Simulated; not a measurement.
# F6FeNb, LDA: a self-consistent calculation at fixed positions

Program: an electronic-structure code (development build), plane waves with its own PAW datasets. The cell is strained, with displaced atoms. It was generated, and needn't be a real material.

## Input

Lengths are in Å, energies in eV and positions fractional. Keys for the starting density, mixing and convergence are left out.

```yaml
crystal:
  lattice:
    - [2.725061, 4.708146, -0.002348]
    - [-2.723717, 4.707371, 0.009085]
    - [-0.010442, -3.135106, 4.755941]
  atoms:
    - { symbol: F, position: [0.349172, 0.1693, 0.264917] }
    - { symbol: F, position: [0.722598, 0.350407, 0.252416] }
    - { symbol: F, position: [0.170435, 0.742486, 0.265874] }
    - { symbol: F, position: [0.641555, 0.830069, 0.735061] }
    - { symbol: F, position: [0.276004, 0.634458, 0.732678] }
    - { symbol: F, position: [0.830915, 0.25223, 0.734049] }
    - { symbol: Fe, position: [0.002263, 0.002772, 0.00693] }
    - { symbol: Nb, position: [0.49472, 0.492309, 0.490831] }
kpoints:
  mp_grid: { grid: [4, 4, 4], shift: [0.5, 0.0, 0.5] }
magnetization:
  spin_polarized: false
scf:
  occupations: { method: fermi_dirac, width: 0.0815 }
  lower_state_search: "off"
hamiltonian:
  pseudopotentials: { kind: paw }
  xc: lda
basis:
  ecutwfc: 420
```

## Result

- Free energy: -13626.5216 eV per cell, -1703.3152 eV per atom (its zero depends on the PAW datasets)
- Energy extrapolated to zero smearing: -13626.4252 eV per cell
- Valence electrons: 71
- k-points at the start of the run: 32
- Spin: not polarised

Electrons near each atom are the smooth valence density's integral over a sphere (radii in Å: F 0.96, Fe 1.40, Nb 1.40). The spheres may overlap, only waves up to 11 Å⁻¹ are summed, and the values aren't ionic charges.

| Atom | Electrons |
|---|---|
| F 1 | 6.72 |
| F 2 | 6.72 |
| F 3 | 6.71 |
| F 4 | 6.69 |
| F 5 | 6.72 |
| F 6 | 6.69 |
| Fe 7 | 15.30 |
| Nb 8 | 12.24 |

Long-wave Fourier components of the smooth valence density, as its integral over the cell times exp(-iG·r), in electrons:

| h k l | d, Å | Re | Im |
|---|---|---|---|
| 0 0 1 | 4.758 | 1.01 | -1.12 |
| 0 1 0 | 4.483 | 2.17 | -1.03 |
| 1 0 0 | 4.475 | 0.68 | -0.72 |
| 1 1 -1 | 4.469 | 1.66 | -0.12 |
| 1 0 -1 | 3.940 | 29.6 | 0.95 |
| 1 1 0 | 3.932 | 30.1 | 0.56 |
| 0 1 -1 | 3.926 | 28.9 | 0.08 |
| 0 1 1 | 2.852 | 10.4 | -0.59 |
| 1 1 -2 | 2.842 | 10.2 | 1.05 |
| 1 0 1 | 2.842 | 10.3 | 0.28 |
| 1 -1 0 | 2.724 | 4.93 | 0.56 |
| 2 1 -1 | 2.720 | 3.35 | -0.22 |
| 1 2 -1 | 2.719 | 3.79 | 0.07 |
| 1 0 -2 | 2.446 | 5.68 | 1.07 |

This state isn't known to be the ground state.
